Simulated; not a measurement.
# Cd3Tm, r2SCAN: a self-consistent calculation at fixed positions

Program: an electronic-structure code (development build), plane waves with its own PAW datasets. The cell is a known structure type with other elements put in, at an estimated volume. It was generated, and needn't be a real material.

## Input

Lengths are in Å, energies in eV and positions fractional. Keys for the starting density, mixing and convergence are left out.

```yaml
crystal:
  lattice:
    - [4.427438, 0.0, 0.0]
    - [0.0, 4.427438, 0.0]
    - [0.0, 0.0, 4.427438]
  atoms:
    - { symbol: Cd, position: [0.0, 0.5, 0.5] }
    - { symbol: Cd, position: [0.5, 0.0, 0.5] }
    - { symbol: Cd, position: [0.5, 0.5, 0.0] }
    - { symbol: Tm, position: [0.0, 0.0, 0.0] }
kpoints:
  mp_grid: { grid: [4, 4, 4], shift: [0.0, 0.0, 0.0] }
magnetization:
  spin_polarized: false
scf:
  occupations: { method: fermi_dirac, width: 0.039 }
  lower_state_search: standard
hamiltonian:
  pseudopotentials: { kind: paw }
  xc: r2scan
basis:
  ecutwfc: 500
```

## Result

- Free energy: -37727.1743 eV per cell, -9431.7936 eV per atom (its zero depends on the PAW datasets)
- Energy extrapolated to zero smearing: -37727.1339 eV per cell
- Valence electrons: 83
- k-points at the start of the run: 36 (the crystal's symmetry wasn't imposed)
- Spin: not polarised

Electrons near each atom are the smooth valence density's integral over a sphere (radii in Å: Cd 1.40, Tm 1.40). The spheres may overlap, only waves up to 11 Å⁻¹ are summed, and the values aren't ionic charges.

| Atom | Electrons |
|---|---|
| Cd 1 | 18.90 |
| Cd 2 | 18.90 |
| Cd 3 | 18.90 |
| Tm 4 | 20.92 |

Long-wave Fourier components of the smooth valence density, as the integral over the cell of the density times exp(-iG·r), in electrons:

| h k l | d, Å | Re | Im |
|---|---|---|---|
| 0 0 1 | 4.427 | 2.43 | 0.00 |
| 0 1 0 | 4.427 | 2.43 | 0.00 |
| 1 0 0 | 4.427 | 2.43 | 0.00 |
| 0 1 1 | 3.131 | 2.27 | 0.00 |
| 0 1 -1 | 3.131 | 2.27 | 0.00 |
| 1 0 1 | 3.131 | 2.27 | 0.00 |
| 1 0 -1 | 3.131 | 2.27 | 0.00 |
| 1 1 0 | 3.131 | 2.27 | 0.00 |
| 1 -1 0 | 3.131 | 2.27 | 0.00 |
| 1 1 1 | 2.556 | 49.9 | 0.00 |
| 1 1 -1 | 2.556 | 49.9 | 0.00 |
| 1 -1 1 | 2.556 | 49.9 | 0.00 |
| 1 -1 -1 | 2.556 | 49.9 | 0.00 |
| 0 0 2 | 2.214 | 44.0 | 0.00 |

This state isn't known to be the ground state. Spin polarisation was switched off, and a magnetic state may lie much lower.
